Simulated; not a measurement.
# F5Bi, PBE with spin-orbit coupling: a self-consistent calculation at fixed positions

Program: an electronic-structure code (development build), plane waves with its own PAW datasets. The cell is strained, with displaced atoms. It was generated, and needn't be a real material.

## Input

Lengths are in Å, energies in eV and positions fractional. Keys for the starting density, mixing and convergence are left out.

```yaml
crystal:
  lattice:
    - [0.010268, -0.015166, 4.189993]
    - [3.279657, -3.199118, 2.114787]
    - [3.330668, 3.260397, -2.098808]
  atoms:
    - { symbol: F, position: [0.1154, 0.150183, 0.383179] }
    - { symbol: F, position: [0.281014, 0.617055, 0.176284] }
    - { symbol: F, position: [0.884416, 0.823094, 0.618661] }
    - { symbol: F, position: [0.751407, 0.334368, 0.822108] }
    - { symbol: Bi, position: [0.018484, 0.966783, 0.990446] }
    - { symbol: F, position: [0.484533, 0.016604, 0.014514] }
kpoints:
  mp_grid: { grid: [5, 4, 4], shift: [0.5, 0.0, 0.0] }
magnetization:
  noncollinear: true
  spin_orbit: true
scf:
  occupations: { method: fermi_dirac, width: 0.0247 }
hamiltonian:
  pseudopotentials: { kind: paw_fr }
  xc: pbe
basis:
  ecutwfc: 420
```

## Result

- Free energy: -16475.2877 eV per cell, -2745.8813 eV per atom (its zero depends on the PAW datasets)
- Energy extrapolated to zero smearing: -16475.2877 eV per cell
- Valence electrons: 50
- k-points at the start of the run: 42
- Spin: spinor wavefunctions, with every site's spin moment under 0.01 μB

Electrons near each atom are the smooth valence density's integral over a sphere (radii in Å: F 0.96, Bi 1.40). The spheres may overlap, only waves up to 11 Å⁻¹ are summed, and the values aren't ionic charges.

| Atom | Electrons |
|---|---|
| F 1 | 6.66 |
| F 2 | 6.78 |
| F 3 | 6.74 |
| F 4 | 6.76 |
| Bi 5 | 13.93 |
| F 6 | 6.76 |

Long-wave Fourier components of the smooth valence density, as the integral over the cell of the density times exp(-iG·r), in electrons:

| h k l | d, Å | Re | Im |
|---|---|---|---|
| 0 0 1 | 4.658 | 13.1 | 0.11 |
| 0 1 0 | 4.571 | 15.3 | 0.78 |
| 1 1 0 | 3.547 | 10.7 | 1.16 |
| 1 0 -1 | 3.531 | 11.7 | -3.71 |
| 1 1 -1 | 3.524 | 10.9 | 0.58 |
| 1 0 0 | 3.501 | 10.7 | -1.49 |
| 0 1 1 | 3.305 | 7.46 | 1.00 |
| 0 1 -1 | 3.222 | 5.12 | -0.26 |
| 1 1 1 | 2.421 | 4.35 | 1.43 |
| 1 0 -2 | 2.418 | 3.58 | -3.71 |
| 1 2 0 | 2.403 | -16.5 | -0.99 |
| 1 1 -2 | 2.399 | -16.9 | -2.26 |
| 1 0 1 | 2.389 | -16.9 | 0.53 |
| 1 -1 -1 | 2.386 | -15.9 | -0.68 |

This state isn't known to be the ground state.
